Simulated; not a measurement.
# RbSnAg2Se4, PBE: a self-consistent calculation at fixed positions

Program: an electronic-structure code (development build), plane waves with its own PAW datasets. The cell is a known structure type with other elements put in, at an estimated volume. It was generated, and needn't be a real material.

## Input

Lengths are in Å, energies in eV and positions fractional. Keys for the starting density, mixing and convergence are left out.

```yaml
crystal:
  lattice:
    - [-3.6323, 3.828326, 4.256162]
    - [3.6323, -3.828326, 4.256162]
    - [3.6323, 3.828326, -4.256162]
  atoms:
    - { symbol: Rb, position: [0.0, 0.0, 0.0] }
    - { symbol: Sn, position: [0.5, 0.5, 0.0] }
    - { symbol: Ag, position: [0.69269, 0.19269, 0.5] }
    - { symbol: Ag, position: [0.30731, 0.80731, 0.5] }
    - { symbol: Se, position: [0.52386, 0.53313, 0.40103] }
    - { symbol: Se, position: [0.1321, 0.12283, 0.59897] }
    - { symbol: Se, position: [0.47614, 0.87717, 0.00927] }
    - { symbol: Se, position: [0.8679, 0.46687, 0.99073] }
kpoints:
  mp_grid: { grid: [3, 3, 4], shift: [0.5, 0.0, 0.0] }
magnetization:
  spin_polarized: false
scf:
  occupations: { method: cold, width: 0.0158 }
  lower_state_search: "off"
hamiltonian:
  pseudopotentials: { kind: paw }
  xc: pbe
basis:
  ecutwfc: 420
```

## Result

- Free energy: -46352.2473 eV per cell, -5794.0309 eV per atom (its zero depends on the PAW datasets)
- Energy extrapolated to zero smearing: -46352.2474 eV per cell
- Valence electrons: 125
- k-points at the start of the run: 19
- Spin: not polarised

Electrons near each atom are the smooth valence density's integral over a sphere (radii in Å: Rb 1.40, Sn 1.40, Ag 1.40, Se 1.40). The spheres may overlap, only waves up to 11 Å⁻¹ are summed, and the values aren't ionic charges.

| Atom | Electrons |
|---|---|
| Rb 1 | 7.45 |
| Sn 2 | 12.29 |
| Ag 3 | 17.91 |
| Ag 4 | 17.91 |
| Se 5 | 14.96 |
| Se 6 | 14.96 |
| Se 7 | 14.96 |
| Se 8 | 14.96 |

Long-wave Fourier components of the smooth valence density, as its integral over the cell times exp(-iG·r), in electrons:

| h k l | d, Å | Re | Im |
|---|---|---|---|
| 0 1 -1 | 5.693 | -25.3 | 0.00 |
| 1 0 0 | 5.693 | -25.3 | 0.00 |
| 0 1 0 | 5.526 | -0.24 | 0.00 |
| 1 0 -1 | 5.526 | -0.25 | 0.00 |
| 0 0 1 | 5.270 | -9.61 | 0.00 |
| 1 -1 0 | 5.270 | -9.61 | 0.00 |
| 1 1 -1 | 4.256 | -35.7 | 0.00 |
| 1 -1 1 | 3.828 | 5.44 | 0.00 |
| 1 -1 -1 | 3.632 | 1.68 | 0.00 |
| 0 2 -1 | 3.311 | 31.2 | 34.8 |
| 1 1 0 | 3.311 | 31.2 | -34.8 |
| 1 1 -2 | 3.311 | 31.2 | -34.8 |
| 2 0 -1 | 3.311 | 31.2 | 34.8 |
| 1 0 1 | 3.147 | 9.74 | 24.0 |

This state isn't known to be the ground state.
